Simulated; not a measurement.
# Fe2Cr4O8, a composed functional: a self-consistent calculation at fixed positions

Program: an electronic-structure code (development build), plane waves with its own PAW datasets. The cell is a known structure type with other elements put in, at an estimated volume. It was generated, and needn't be a real material.

## Input

Lengths are in Å, energies in eV and positions fractional. Keys for the starting density, mixing and convergence are left out.

```yaml
crystal:
  lattice:
    - [0.0, 4.13423712, 4.13423712]
    - [4.13423712, 0.0, 4.13423712]
    - [4.13423712, 4.13423712, 0.0]
  atoms:
    - { symbol: Fe, position: [0.0, 0.0, 0.0] }
    - { symbol: Fe, position: [0.25, 0.25, 0.25] }
    - { symbol: Cr, position: [0.625, 0.625, 0.625] }
    - { symbol: Cr, position: [0.125, 0.625, 0.625] }
    - { symbol: Cr, position: [0.625, 0.625, 0.125] }
    - { symbol: Cr, position: [0.625, 0.125, 0.625] }
    - { symbol: O, position: [0.389, 0.389, 0.389] }
    - { symbol: O, position: [0.417, 0.861, 0.861] }
    - { symbol: O, position: [0.389, 0.389, 0.833] }
    - { symbol: O, position: [0.861, 0.417, 0.861] }
    - { symbol: O, position: [0.833, 0.389, 0.389] }
    - { symbol: O, position: [0.861, 0.861, 0.861] }
    - { symbol: O, position: [0.389, 0.833, 0.389] }
    - { symbol: O, position: [0.861, 0.861, 0.417] }
kpoints:
  mp_grid: { grid: [4, 4, 4], shift: [0.0, 0.0, 0.0] }
magnetization:
  spin_polarized: false
scf:
  occupations: { method: fermi_dirac }
  lower_state_search: "off"
hamiltonian:
  pseudopotentials: { kind: paw }
  xc: { exchange: { rpbe: 0.43, slater: 0.57 }, correlation: pbe }
basis:
  ecutwfc: 420
```

## Result

- Free energy: -26652.0423 eV per cell, -1903.7173 eV per atom (its zero depends on the PAW datasets)
- Energy extrapolated to zero smearing: -26651.6644 eV per cell
- Valence electrons: 136
- k-points at the start of the run: 8
- Spin: not polarised

Electrons near each atom are the smooth valence density's integral over a sphere (radii in Å: Fe 1.40, Cr 1.40, O 0.95). The spheres may overlap, only waves up to 11 Å⁻¹ are summed, and the values aren't ionic charges.

| Atom | Electrons |
|---|---|
| Fe 1 | 15.81 |
| Fe 2 | 15.81 |
| Cr 3 | 14.46 |
| Cr 4 | 14.46 |
| Cr 5 | 14.46 |
| Cr 6 | 14.46 |
| O 7 | 5.71 |
| O 8 | 5.71 |
| O 9 | 5.71 |
| O 10 | 5.71 |
| O 11 | 5.71 |
| O 12 | 5.71 |
| O 13 | 5.71 |
| O 14 | 5.71 |

Long-wave Fourier components of the smooth valence density, as its integral over the cell times exp(-iG·r), in electrons:

| h k l | d, Å | Re | Im |
|---|---|---|---|
| 0 0 1 | 4.774 | -6.64 | 6.64 |
| 0 1 0 | 4.774 | -6.64 | 6.64 |
| 1 0 0 | 4.774 | -6.64 | 6.64 |
| 1 1 1 | 4.774 | -6.64 | -6.64 |
| 0 1 -1 | 2.923 | 23.5 | 0.00 |
| 1 0 -1 | 2.923 | 23.5 | 0.00 |
| 1 1 2 | 2.923 | 23.5 | 0.00 |
| 1 2 1 | 2.923 | 23.5 | 0.00 |
| 1 -1 0 | 2.923 | 23.5 | 0.00 |
| 2 1 1 | 2.923 | 23.5 | 0.00 |
| 0 1 2 | 2.493 | 20.6 | 20.6 |
| 0 2 1 | 2.493 | 20.6 | 20.6 |
| 1 0 2 | 2.493 | 20.6 | 20.6 |
| 1 1 -1 | 2.493 | 20.6 | -20.6 |

This state isn't known to be the ground state.
